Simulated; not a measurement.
# Ge2Mn2Ca, r2SCAN with spin-orbit coupling: a self-consistent calculation at fixed positions

Program: an electronic-structure code (development build), plane waves with its own PAW datasets. The cell is strained, with displaced atoms. It was generated, and needn't be a real material.

## Input

Lengths are in Å, energies in eV and positions fractional. Keys for the starting density, mixing and convergence are left out.

```yaml
crystal:
  lattice:
    - [-0.069409, 4.208999, 0.178206]
    - [4.143944, -0.069409, 0.068654]
    - [1.947705, 1.837315, -5.361661]
  atoms:
    - { symbol: Ge, position: [0.384061, 0.379507, 0.240945] }
    - { symbol: Ge, position: [0.625093, 0.617593, 0.772384] }
    - { symbol: Mn, position: [0.752416, 0.251044, 0.507491] }
    - { symbol: Mn, position: [0.244253, 0.767082, 0.49604] }
    - { symbol: Ca, position: [0.007723, 0.000444, 0.993332] }
kpoints:
  mp_grid: { grid: [5, 5, 4], shift: [0.0, 0.0, 0.5] }
magnetization:
  noncollinear: true
  spin_orbit: true
scf:
  occupations: { method: fermi_dirac, width: 0.0379 }
hamiltonian:
  pseudopotentials: { kind: paw_fr }
  xc: r2scan
basis:
  ecutwfc: 500
```

## Result

- Free energy: -18226.1983 eV per cell, -3645.2397 eV per atom (its zero depends on the PAW datasets)
- Energy extrapolated to zero smearing: -18226.1841 eV per cell
- Valence electrons: 68
- k-points at the start of the run: 50
- Spin: spinor wavefunctions, with every site's spin moment under 0.01 μB

Electrons near each atom are the smooth valence density's integral over a sphere (radii in Å: Ge 1.40, Mn 1.40, Ca 1.40). The spheres may overlap, only waves up to 11 Å⁻¹ are summed, and the values aren't ionic charges.

| Atom | Electrons |
|---|---|
| Ge 1 | 13.17 |
| Ge 2 | 13.15 |
| Mn 3 | 14.40 |
| Mn 4 | 14.40 |
| Ca 5 | 8.40 |

Long-wave Fourier components of the smooth valence density, as its integral over the cell times exp(-iG·r), in electrons:

| h k l | d, Å | Re | Im |
|---|---|---|---|
| 0 0 1 | 5.468 | -16.2 | 0.53 |
| 1 0 0 | 4.034 | -8.76 | 0.14 |
| 0 1 0 | 3.918 | -8.22 | -0.23 |
| 0 1 1 | 3.828 | -10.1 | 0.83 |
| 1 0 1 | 3.810 | -11.3 | 1.12 |
| 1 -1 0 | 3.001 | 4.27 | -2.40 |
| 1 1 1 | 2.896 | 4.06 | -0.05 |
| 1 0 -1 | 2.876 | 17.2 | -0.33 |
| 0 1 -1 | 2.785 | 14.7 | 0.42 |
| 0 0 2 | 2.734 | 6.51 | 1.52 |
| 0 1 2 | 2.690 | 15.2 | -0.34 |
| 1 -1 -1 | 2.671 | 25.8 | 1.08 |
| 1 1 0 | 2.653 | 25.2 | -1.17 |
| 1 0 2 | 2.642 | 17.1 | -1.02 |

A later search on this cell and these settings reached a state 675 meV per atom lower, so the state above isn't the ground state.
